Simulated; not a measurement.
# N6Fe6, PBE: a self-consistent calculation at fixed positions

Program: an electronic-structure code (development build), plane waves with its own PAW datasets. The cell is a slab in vacuum. It was generated, and needn't be a real material.

## Input

Lengths are in Å, energies in eV and positions fractional. Keys for the starting density, mixing and convergence are left out.

```yaml
crystal:
  lattice:
    - [3.099065, 0.0, 0.0]
    - [-1.621903, -2.769769, 0.0]
    - [0.0, 0.0, 24.730758]
  atoms:
    - { symbol: "N", position: [0.930501, 0.086721, 0.027295] }
    - { symbol: "N", position: [0.610547, 0.45072, 0.130123] }
    - { symbol: "N", position: [0.310616, 0.81204, 0.233808] }
    - { symbol: "N", position: [0.002006, 0.184652, 0.338002] }
    - { symbol: "N", position: [0.700576, 0.552813, 0.443408] }
    - { symbol: "N", position: [0.395485, 0.918948, 0.547037] }
    - { symbol: Fe, position: [0.247592, 0.730135, 0.077132] }
    - { symbol: Fe, position: [0.97466, 0.151109, 0.18014] }
    - { symbol: Fe, position: [0.668583, 0.513017, 0.285115] }
    - { symbol: Fe, position: [0.367659, 0.876879, 0.389952] }
    - { symbol: Fe, position: [0.041698, 0.243698, 0.493977] }
    - { symbol: Fe, position: [0.759131, 0.619783, 0.599561] }
kpoints:
  mp_grid: { grid: [7, 6, 1], shift: [0.0, 0.5, 0.0] }
magnetization:
  spin_polarized: false
scf:
  occupations: { method: fermi_dirac }
  lower_state_search: "off"
hamiltonian:
  pseudopotentials: { kind: paw }
  xc: pbe
basis:
  ecutwfc: 420
```

## Result

- Free energy: -29172.0835 eV per cell, -2431.0070 eV per atom (its zero depends on the PAW datasets)
- Energy extrapolated to zero smearing: -29171.5695 eV per cell
- Valence electrons: 126
- k-points at the start of the run: 21
- Spin: not polarised

Electrons near each atom are the smooth valence density's integral over a sphere (radii in Å: N 1.02, Fe 1.40). The spheres may overlap, only waves up to 11 Å⁻¹ are summed, and the values aren't ionic charges.

| Atom | Electrons |
|---|---|
| N 1 | 4.34 |
| N 2 | 4.63 |
| N 3 | 4.62 |
| N 4 | 4.62 |
| N 5 | 4.62 |
| N 6 | 4.58 |
| Fe 7 | 15.45 |
| Fe 8 | 15.48 |
| Fe 9 | 15.46 |
| Fe 10 | 15.44 |
| Fe 11 | 15.47 |
| Fe 12 | 15.15 |

Long-wave Fourier components of the smooth valence density, as its integral over the cell times exp(-iG·r), in electrons:

| h k l | d, Å | Re | Im |
|---|---|---|---|
| 0 0 1 | 24.731 | -26.9 | -52.7 |
| 0 0 2 | 12.365 | 13.2 | -19.1 |
| 0 0 3 | 8.244 | -8.27 | -1.47 |
| 0 0 4 | 6.183 | -6.56 | -15.5 |
| 0 0 5 | 4.946 | 3.23 | -4.70 |
| 0 0 6 | 4.122 | -8.93 | -0.32 |
| 0 0 7 | 3.533 | -5.45 | -12.0 |
| 0 0 8 | 3.091 | 0.85 | -0.84 |
| 0 1 0 | 2.770 | -3.75 | 6.97 |
| 0 1 1 | 2.753 | 1.36 | -1.06 |
| 0 1 -1 | 2.753 | 6.60 | 4.52 |
| 0 0 9 | 2.748 | -38.1 | 5.46 |
| 1 -1 0 | 2.735 | -0.21 | 3.07 |
| 1 -1 1 | 2.718 | -0.70 | 10.4 |

This state isn't known to be the ground state.
